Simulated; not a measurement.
# CoCl2, r2SCANh: a self-consistent calculation at fixed positions

Program: an electronic-structure code (development build), plane waves with its own PAW datasets. The cell is a known structure type with other elements put in, at an estimated volume. It was generated, and needn't be a real material.

## Input

Lengths are in Å, energies in eV and positions fractional. Keys for the starting density, mixing and convergence are left out.

```yaml
crystal:
  lattice:
    - [0.01413997, -1.84387263, 2.99131026]
    - [1.00860374, -1.54362718, -2.99131026]
    - [5.11273993, 1.54362718, 2.99131026]
  atoms:
    - { symbol: Co, position: [0.0, 0.0, 0.0], spin: -1.24 }
    - { symbol: Cl, position: [0.75, 0.25, 0.75], spin: 0.6 }
    - { symbol: Cl, position: [0.25, 0.75, 0.25], spin: 0.6 }
kpoints:
  mp_grid: { grid: [2, 2, 1], shift: [0, 0, 0] }
magnetization:
  spin_polarized: true
scf:
  occupations: { method: fermi_dirac }
hamiltonian:
  pseudopotentials: { kind: paw }
  xc: r2scanh
basis:
  ecutwfc: 500
```

## Result

The hybrid ran on the mesh above. Its free energy and density were then corrected to a 6×6×3 mesh, by adding the change that an r2SCAN run showed between the two meshes.

- Free energy: -7300.8674 eV per cell, -2433.6225 eV per atom (its zero depends on the PAW datasets)
- Valence electrons: 31
- k-points at the start of the run: 3
- Spin: collinear
- Total spin moment of the cell: about -3.0 μB

Electrons near each atom are the smooth valence density's integral over a sphere (radii in Å: Co 1.39, Cl 1.28). The spheres may overlap, only waves up to 11 Å⁻¹ are summed, and the values aren't ionic charges. The spin moments are the program's own, from other spheres that don't overlap.

| Atom | Electrons | Spin moment, μB |
|---|---|---|
| Co 1 | 15.98 | -2.67 |
| Cl 2 | 6.26 | -0.13 |
| Cl 3 | 6.26 | -0.13 |

Long-wave Fourier components of the smooth valence density, as the integral over the cell of the density times exp(-iG·r), in electrons:

| h k l | d, Å | Re | Im |
|---|---|---|---|
| 0 0 1 | 5.774 | 15.3 | 0.00 |
| 0 1 0 | 3.010 | 12.4 | 0.00 |
| 1 0 0 | 3.010 | 12.4 | 0.00 |
| 1 -1 1 | 2.991 | 12.3 | 0.00 |
| 0 0 2 | 2.887 | 5.60 | 0.00 |
| 0 1 -1 | 2.884 | 5.54 | 0.00 |
| 1 0 1 | 2.884 | 5.54 | 0.00 |
| 1 -1 0 | 2.864 | 5.58 | 0.00 |
| 0 1 1 | 2.497 | 16.3 | 0.00 |
| 1 0 -1 | 2.497 | 16.3 | 0.00 |
| 1 -1 2 | 2.488 | 16.3 | 0.00 |
| 0 1 -2 | 2.293 | 10.6 | 0.00 |
| 1 0 2 | 2.293 | 10.6 | 0.00 |
| 1 -1 -1 | 2.281 | 10.5 | 0.00 |

This state isn't known to be the ground state. The atoms' spin moments are those before the correction to the finer mesh.
